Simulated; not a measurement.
# Rh2Tm2Cd2Te6, r2SCAN: a self-consistent calculation at fixed positions

Program: an electronic-structure code (development build), plane waves with its own PAW datasets. The cell is disordered. It was generated, and needn't be a real material.

## Input

Lengths are in Å, energies in eV and positions fractional. Keys for the starting density, mixing and convergence are left out.

```yaml
crystal:
  lattice:
    - [7.092833, -0.506809, 0.666043]
    - [0.081491, 6.84269, 0.959174]
    - [0.312598, -0.397945, 8.402034]
  atoms:
    - { symbol: Rh, position: [0.660963, 0.205137, 0.170287] }
    - { symbol: Rh, position: [0.425978, 0.887749, 0.008748] }
    - { symbol: Tm, position: [0.168134, 0.55096, 0.702045] }
    - { symbol: Tm, position: [0.346307, 0.069777, 0.582446] }
    - { symbol: Cd, position: [0.852132, 0.092101, 0.663805] }
    - { symbol: Cd, position: [0.983808, 0.836224, 0.004118] }
    - { symbol: Te, position: [0.801475, 0.45148, 0.426355] }
    - { symbol: Te, position: [0.521019, 0.303856, 0.850639] }
    - { symbol: Te, position: [0.137526, 0.248335, 0.074952] }
    - { symbol: Te, position: [0.345661, 0.473099, 0.309531] }
    - { symbol: Te, position: [0.13139, 0.84979, 0.322737] }
    - { symbol: Te, position: [0.71554, 0.678483, 0.789915] }
kpoints:
  mp_grid: { grid: [3, 3, 2], shift: [0.5, 0.5, 0.0] }
magnetization:
  spin_polarized: false
scf:
  occupations: { method: fermi_dirac }
  lower_state_search: standard
hamiltonian:
  pseudopotentials: { kind: paw }
  xc: r2scan
basis:
  ecutwfc: 500
```

## Result

- Free energy: -97177.5317 eV per cell, -8098.1276 eV per atom (its zero depends on the PAW datasets)
- Energy extrapolated to zero smearing: -97177.0650 eV per cell
- Valence electrons: 216
- k-points at the start of the run: 10
- Spin: not polarised

Electrons near each atom are the smooth valence density's integral over a sphere (radii in Å: Rh 1.40, Tm 1.40, Cd 1.40, Te 1.40). The spheres may overlap, only waves up to 11 Å⁻¹ are summed, and the values aren't ionic charges.

| Atom | Electrons |
|---|---|
| Rh 1 | 15.76 |
| Rh 2 | 15.80 |
| Tm 3 | 20.72 |
| Tm 4 | 20.72 |
| Cd 5 | 18.60 |
| Cd 6 | 18.56 |
| Te 7 | 13.94 |
| Te 8 | 14.07 |
| Te 9 | 13.93 |
| Te 10 | 13.94 |
| Te 11 | 14.02 |
| Te 12 | 14.04 |

Long-wave Fourier components of the smooth valence density, as its integral over the cell times exp(-iG·r), in electrons:

| h k l | d, Å | Re | Im |
|---|---|---|---|
| 0 0 1 | 8.301 | 8.07 | 17.7 |
| 1 0 0 | 7.066 | 3.75 | -16.4 |
| 0 1 0 | 6.869 | 9.95 | -11.4 |
| 1 0 1 | 5.790 | -12.9 | 5.00 |
| 0 1 1 | 5.571 | 6.66 | 12.2 |
| 1 -1 0 | 5.076 | -9.98 | -24.6 |
| 0 1 -1 | 5.051 | 19.6 | 10.7 |
| 1 0 -1 | 5.047 | 4.54 | 5.77 |
| 1 1 0 | 4.787 | 10.4 | 23.0 |
| 1 1 1 | 4.474 | -9.26 | -11.8 |
| 1 -1 1 | 4.382 | 2.12 | 7.22 |
| 1 -1 -1 | 4.282 | 24.6 | -2.39 |
| 0 0 2 | 4.151 | -6.93 | -19.2 |
| 1 1 -1 | 3.882 | 7.15 | 30.9 |

This state isn't known to be the ground state.
